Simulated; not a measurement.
# YSi2, PBE: a self-consistent calculation at fixed positions

Program: an electronic-structure code (development build), plane waves with its own PAW datasets. The cell matches entry 4344493 of the Crystallography Open Database, at 1.048 times its volume per atom.

## Input

Lengths are in Å, energies in eV and positions fractional. Keys for the starting density, mixing and convergence are left out.

```yaml
crystal:
  lattice:
    - [3.889889, 0.0, 0.0]
    - [-1.944945, 3.368746, 0.0]
    - [0.0, 0.0, 4.204737]
  atoms:
    - { symbol: "Y", position: [0.0, 0.0, 0.0] }
    - { symbol: Si, position: [0.3333, 0.6667, 0.5] }
    - { symbol: Si, position: [0.6666, 0.3333, 0.5] }
kpoints:
  mp_grid: { grid: [5, 5, 4], shift: [0.0, 0.0, 0.0] }
magnetization:
  spin_polarized: false
scf:
  occupations: { method: fermi_dirac }
  lower_state_search: "off"
hamiltonian:
  pseudopotentials: { kind: paw }
  xc: pbe
basis:
  ecutwfc: 420
```

## Result

- Free energy: -5121.7755 eV per cell, -1707.2585 eV per atom (its zero depends on the PAW datasets)
- Energy extrapolated to zero smearing: -5121.7559 eV per cell
- Valence electrons: 19
- k-points at the start of the run: 27
- Spin: not polarised

Electrons near each atom are the smooth valence density's integral over a sphere (radii in Å: Y 1.40, Si 1.40). The spheres may overlap, only waves up to 11 Å⁻¹ are summed, and the values aren't ionic charges.

| Atom | Electrons |
|---|---|
| Y 1 | 8.95 |
| Si 2 | 3.84 |
| Si 3 | 3.84 |

Long-wave Fourier components of the smooth valence density, as its integral over the cell times exp(-iG·r), in electrons:

| h k l | d, Å | Re | Im |
|---|---|---|---|
| 0 0 1 | 4.205 | 2.97 | 0.00 |
| 0 1 0 | 3.369 | 4.47 | 0.00 |
| 1 -1 0 | 3.369 | 4.47 | 0.00 |
| 1 0 0 | 3.369 | 4.47 | 0.00 |
| 0 1 1 | 2.629 | 5.10 | 0.00 |
| 0 1 -1 | 2.629 | 5.10 | 0.00 |
| 1 0 1 | 2.629 | 5.10 | 0.00 |
| 1 0 -1 | 2.629 | 5.10 | 0.00 |
| 1 -1 1 | 2.629 | 5.10 | 0.00 |
| 1 -1 -1 | 2.629 | 5.10 | 0.00 |
| 0 0 2 | 2.102 | 3.34 | 0.00 |
| 1 1 0 | 1.945 | 2.62 | 0.00 |
| 1 -2 0 | 1.945 | 2.62 | 0.00 |
| 2 -1 0 | 1.945 | 2.62 | 0.00 |

This state isn't known to be the ground state.
